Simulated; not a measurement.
# Ga4Ba, a composed functional: a self-consistent calculation at fixed positions

Program: an electronic-structure code (development build), plane waves with its own PAW datasets. The cell is a known structure type with other elements put in, at an estimated volume. It was generated, and needn't be a real material.

## Input

Lengths are in Å, energies in eV and positions fractional. Keys for the starting density, mixing and convergence are left out.

```yaml
crystal:
  lattice:
    - [0.0, 4.410857, 0.0]
    - [4.410857, 0.0, 0.0]
    - [2.205428, 2.205428, -5.843889]
  atoms:
    - { symbol: Ga, position: [0.381, 0.381, 0.238] }
    - { symbol: Ga, position: [0.619, 0.619, 0.762] }
    - { symbol: Ba, position: [0.0, 0.0, 0.0] }
    - { symbol: Ga, position: [0.75, 0.25, 0.5] }
    - { symbol: Ga, position: [0.25, 0.75, 0.5] }
kpoints:
  mp_grid: { grid: [4, 4, 3], shift: [0.0, 0.0, 0.0] }
magnetization:
  spin_polarized: false
scf:
  occupations: { method: tetrahedron }
  lower_state_search: "off"
hamiltonian:
  pseudopotentials: { kind: paw }
  xc: { exchange: { b88: 0.47, slater: 0.53 }, correlation: pbe }
basis:
  ecutwfc: 420
```

## Result

- Free energy: -20755.0581 eV per cell, -4151.0116 eV per atom (its zero depends on the PAW datasets)
- Valence electrons: 62
- k-points at the start of the run: 17
- Spin: not polarised

Electrons near each atom are the smooth valence density's integral over a sphere (radii in Å: Ga 1.40, Ba 1.40). The spheres may overlap, only waves up to 11 Å⁻¹ are summed, and the values aren't ionic charges.

| Atom | Electrons |
|---|---|
| Ga 1 | 12.00 |
| Ga 2 | 12.00 |
| Ba 3 | 7.38 |
| Ga 4 | 11.97 |
| Ga 5 | 11.97 |

Long-wave Fourier components of the smooth valence density, as its integral over the cell times exp(-iG·r), in electrons:

| h k l | d, Å | Re | Im |
|---|---|---|---|
| 0 0 1 | 5.844 | -14.2 | 0.00 |
| 0 1 0 | 4.127 | -10.0 | 0.00 |
| 0 1 1 | 4.127 | -10.0 | 0.00 |
| 1 0 1 | 4.127 | -10.0 | 0.00 |
| 1 0 0 | 4.127 | -10.0 | 0.00 |
| 1 1 1 | 3.119 | 3.56 | 0.00 |
| 1 -1 0 | 3.119 | 3.56 | 0.00 |
| 0 0 2 | 2.922 | 3.31 | 0.00 |
| 1 0 2 | 2.920 | 14.3 | 0.00 |
| 0 1 2 | 2.920 | 14.3 | 0.00 |
| 0 1 -1 | 2.920 | 14.3 | 0.00 |
| 1 0 -1 | 2.920 | 14.3 | 0.00 |
| 1 1 0 | 2.752 | 21.4 | 0.00 |
| 1 1 2 | 2.752 | 21.4 | 0.00 |

This state isn't known to be the ground state.
